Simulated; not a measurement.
# Mo4Ni4Si4, PBE: a self-consistent calculation at fixed positions

Program: an electronic-structure code (development build), plane waves with its own PAW datasets. The cell is a known structure type with other elements put in, then strained and with its atoms displaced. It was generated, and needn't be a real material.

## Input

Lengths are in Å, energies in eV and positions fractional. Keys for the starting density, mixing and convergence are left out.

```yaml
crystal:
  lattice:
    - [6.224432, 0.022429, -0.080278]
    - [0.013393, 3.752809, 0.024804]
    - [-0.091805, 0.047503, 7.138435]
  atoms:
    - { symbol: Mo, position: [0.99247, 0.292975, 0.681519] }
    - { symbol: Mo, position: [0.515518, 0.716517, 0.178092] }
    - { symbol: Mo, position: [0.538254, 0.193734, 0.790674] }
    - { symbol: Mo, position: [0.000885, 0.749815, 0.301838] }
    - { symbol: Ni, position: [0.195772, 0.232156, 0.067969] }
    - { symbol: Ni, position: [0.354677, 0.73703, 0.550841] }
    - { symbol: Ni, position: [0.652887, 0.338775, 0.447986] }
    - { symbol: Ni, position: [0.902, 0.727507, 0.956421] }
    - { symbol: Si, position: [0.294032, 0.259712, 0.427236] }
    - { symbol: Si, position: [0.174767, 0.76934, 0.863792] }
    - { symbol: Si, position: [0.760638, 0.231997, 0.149869] }
    - { symbol: Si, position: [0.703271, 0.791633, 0.615876] }
kpoints:
  mp_grid: { grid: [3, 5, 3], shift: [0.0, 0.5, 0.5] }
magnetization:
  spin_polarized: false
scf:
  occupations: { method: fermi_dirac }
  lower_state_search: "off"
hamiltonian:
  pseudopotentials: { kind: paw }
  xc: pbe
basis:
  ecutwfc: 420
```

## Result

- Free energy: -45726.4175 eV per cell, -3810.5348 eV per atom (its zero depends on the PAW datasets)
- Energy extrapolated to zero smearing: -45726.2477 eV per cell
- Valence electrons: 144
- k-points at the start of the run: 23
- Spin: not polarised

Electrons near each atom are the smooth valence density's integral over a sphere (radii in Å: Mo 1.40, Ni 1.38, Si 1.40). The spheres may overlap, only waves up to 11 Å⁻¹ are summed, and the values aren't ionic charges.

| Atom | Electrons |
|---|---|
| Mo 1 | 12.66 |
| Mo 2 | 12.60 |
| Mo 3 | 12.64 |
| Mo 4 | 12.52 |
| Ni 5 | 17.79 |
| Ni 6 | 18.44 |
| Ni 7 | 18.46 |
| Ni 8 | 18.30 |
| Si 9 | 4.13 |
| Si 10 | 4.56 |
| Si 11 | 3.91 |
| Si 12 | 4.29 |

Long-wave Fourier components of the smooth valence density, as its integral over the cell times exp(-iG·r), in electrons:

| h k l | d, Å | Re | Im |
|---|---|---|---|
| 0 0 1 | 7.136 | -2.27 | -1.63 |
| 1 0 0 | 6.223 | -0.30 | -0.78 |
| 1 0 -1 | 4.751 | 23.5 | -4.75 |
| 1 0 1 | 4.631 | 20.3 | -3.12 |
| 0 1 0 | 3.752 | -10.0 | 2.84 |
| 0 0 2 | 3.568 | 19.5 | -7.61 |
| 0 1 1 | 3.340 | 17.8 | 4.97 |
| 0 1 -1 | 3.303 | -0.14 | -2.24 |
| 1 1 0 | 3.224 | 1.73 | -1.74 |
| 1 -1 0 | 3.203 | -0.55 | -12.3 |
| 1 0 -2 | 3.130 | 22.6 | -9.41 |
| 2 0 0 | 3.111 | 12.5 | -0.84 |
| 1 0 2 | 3.061 | -23.7 | -0.31 |
| 1 -1 -1 | 2.950 | 34.1 | 8.02 |

This state isn't known to be the ground state.
